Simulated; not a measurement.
# Hf2Re4, PBE: a self-consistent calculation at fixed positions

Program: an electronic-structure code (development build), plane waves with its own PAW datasets. The cell is a known structure type with other elements put in, at an estimated volume. It was generated, and needn't be a real material.

## Input

Lengths are in Å, energies in eV and positions fractional. Keys for the starting density, mixing and convergence are left out.

```yaml
crystal:
  lattice:
    - [0.0, 3.677516, 3.677516]
    - [3.677516, 0.0, 3.677516]
    - [3.677516, 3.677516, 0.0]
  atoms:
    - { symbol: Hf, position: [0.0, 0.0, 0.0] }
    - { symbol: Hf, position: [0.25, 0.25, 0.25] }
    - { symbol: Re, position: [0.625, 0.625, 0.625] }
    - { symbol: Re, position: [0.125, 0.625, 0.625] }
    - { symbol: Re, position: [0.625, 0.625, 0.125] }
    - { symbol: Re, position: [0.625, 0.125, 0.625] }
kpoints:
  mp_grid: { grid: [4, 4, 4], shift: [0.0, 0.0, 0.0] }
magnetization:
  spin_polarized: false
scf:
  occupations: { method: fermi_dirac }
  lower_state_search: "off"
hamiltonian:
  pseudopotentials: { kind: paw }
  xc: pbe
basis:
  ecutwfc: 420
```

## Result

- Free energy: -74917.0350 eV per cell, -12486.1725 eV per atom (its zero depends on the PAW datasets)
- Energy extrapolated to zero smearing: -74916.9652 eV per cell
- Valence electrons: 112
- k-points at the start of the run: 8
- Spin: not polarised

Electrons near each atom are the smooth valence density's integral over a sphere (radii in Å: Hf 1.40, Re 1.40). The spheres may overlap, only waves up to 11 Å⁻¹ are summed, and the values aren't ionic charges.

| Atom | Electrons |
|---|---|
| Hf 1 | 24.05 |
| Hf 2 | 24.05 |
| Re 3 | 14.08 |
| Re 4 | 14.08 |
| Re 5 | 14.08 |
| Re 6 | 14.08 |

Long-wave Fourier components of the smooth valence density, as its integral over the cell times exp(-iG·r), in electrons:

| h k l | d, Å | Re | Im |
|---|---|---|---|
| 0 1 0 | 4.246 | 5.37 | -5.37 |
| 1 0 0 | 4.246 | 5.37 | -5.37 |
| 0 0 1 | 4.246 | 5.37 | -5.37 |
| 1 1 1 | 4.246 | 5.37 | 5.37 |
| 1 -1 0 | 2.600 | 31.3 | 0.00 |
| 0 1 -1 | 2.600 | 31.3 | 0.00 |
| 1 0 -1 | 2.600 | 31.3 | 0.00 |
| 1 2 1 | 2.600 | 31.3 | 0.00 |
| 2 1 1 | 2.600 | 31.3 | 0.00 |
| 1 1 2 | 2.600 | 31.3 | 0.00 |
| 0 2 1 | 2.218 | 21.2 | 21.2 |
| 1 1 -1 | 2.218 | 21.2 | -21.2 |
| 1 2 0 | 2.218 | 21.2 | 21.2 |
| 1 2 2 | 2.218 | 21.2 | -21.2 |

This state isn't known to be the ground state.
